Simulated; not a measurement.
# P6I2Sn4, PBE: a self-consistent calculation at fixed positions

Program: an electronic-structure code (development build), plane waves with its own PAW datasets. The cell is a known structure type with other elements put in, at an estimated volume. It was generated, and needn't be a real material.

## Input

Lengths are in Å, energies in eV and positions fractional. Keys for the starting density, mixing and convergence are left out.

```yaml
crystal:
  lattice:
    - [0.0, 4.650121, 0.0]
    - [7.182102, -2.325061, 0.0]
    - [0.0, 0.0, -9.93643]
  atoms:
    - { symbol: P, position: [0.2085, 0.417, 0.462] }
    - { symbol: P, position: [0.7915, 0.583, 0.962] }
    - { symbol: P, position: [0.2085, 0.417, 0.038] }
    - { symbol: P, position: [0.7915, 0.583, 0.538] }
    - { symbol: I, position: [0.0167, 0.0334, 0.75] }
    - { symbol: I, position: [0.9833, 0.9666, 0.25] }
    - { symbol: P, position: [0.2887, 0.5774, 0.75] }
    - { symbol: P, position: [0.7113, 0.4226, 0.25] }
    - { symbol: Sn, position: [0.362, 0.724, 0.5641] }
    - { symbol: Sn, position: [0.638, 0.276, 0.0641] }
    - { symbol: Sn, position: [0.362, 0.724, 0.9359] }
    - { symbol: Sn, position: [0.638, 0.276, 0.4359] }
kpoints:
  mp_grid: { grid: [4, 3, 2], shift: [0.5, 0.5, 0.5] }
magnetization:
  spin_polarized: false
scf:
  occupations: { method: methfessel_paxton, width: 0.0364 }
  lower_state_search: "off"
hamiltonian:
  pseudopotentials: { kind: paw }
  xc: pbe
basis:
  ecutwfc: 420
```

## Result

- Free energy: -43643.4224 eV per cell, -3636.9519 eV per atom (its zero depends on the PAW datasets)
- Energy extrapolated to zero smearing: -43643.4230 eV per cell
- Valence electrons: 120
- k-points at the start of the run: 6
- Spin: not polarised

Electrons near each atom are the smooth valence density's integral over a sphere (radii in Å: P 1.39, I 1.40, Sn 1.40). The spheres may overlap, only waves up to 11 Å⁻¹ are summed, and the values aren't ionic charges.

| Atom | Electrons |
|---|---|
| P 1 | 4.51 |
| P 2 | 4.51 |
| P 3 | 4.51 |
| P 4 | 4.51 |
| I 5 | 15.02 |
| I 6 | 15.02 |
| P 7 | 4.99 |
| P 8 | 4.99 |
| Sn 9 | 12.65 |
| Sn 10 | 12.65 |
| Sn 11 | 12.65 |
| Sn 12 | 12.65 |

Long-wave Fourier components of the smooth valence density, as its integral over the cell times exp(-iG·r), in electrons:

| h k l | d, Å | Re | Im |
|---|---|---|---|
| 0 1 0 | 7.182 | 0.16 | 0.00 |
| 0 1 1 | 5.821 | -17.4 | 0.00 |
| 0 1 -1 | 5.821 | 17.4 | 0.00 |
| 0 0 2 | 4.968 | 8.12 | 0.00 |
| 1 0 0 | 4.424 | 0.76 | 0.00 |
| 1 -1 0 | 4.424 | 0.76 | 0.00 |
| 0 1 2 | 4.086 | -32.8 | 0.00 |
| 0 1 -2 | 4.086 | -32.8 | 0.00 |
| 1 0 1 | 4.042 | 17.5 | 0.00 |
| 1 0 -1 | 4.042 | -17.5 | 0.00 |
| 1 -1 1 | 4.042 | -17.5 | 0.00 |
| 1 -1 -1 | 4.042 | 17.5 | 0.00 |
| 0 2 0 | 3.591 | -6.40 | 0.00 |
| 0 2 1 | 3.377 | 19.1 | 0.00 |

This state isn't known to be the ground state.
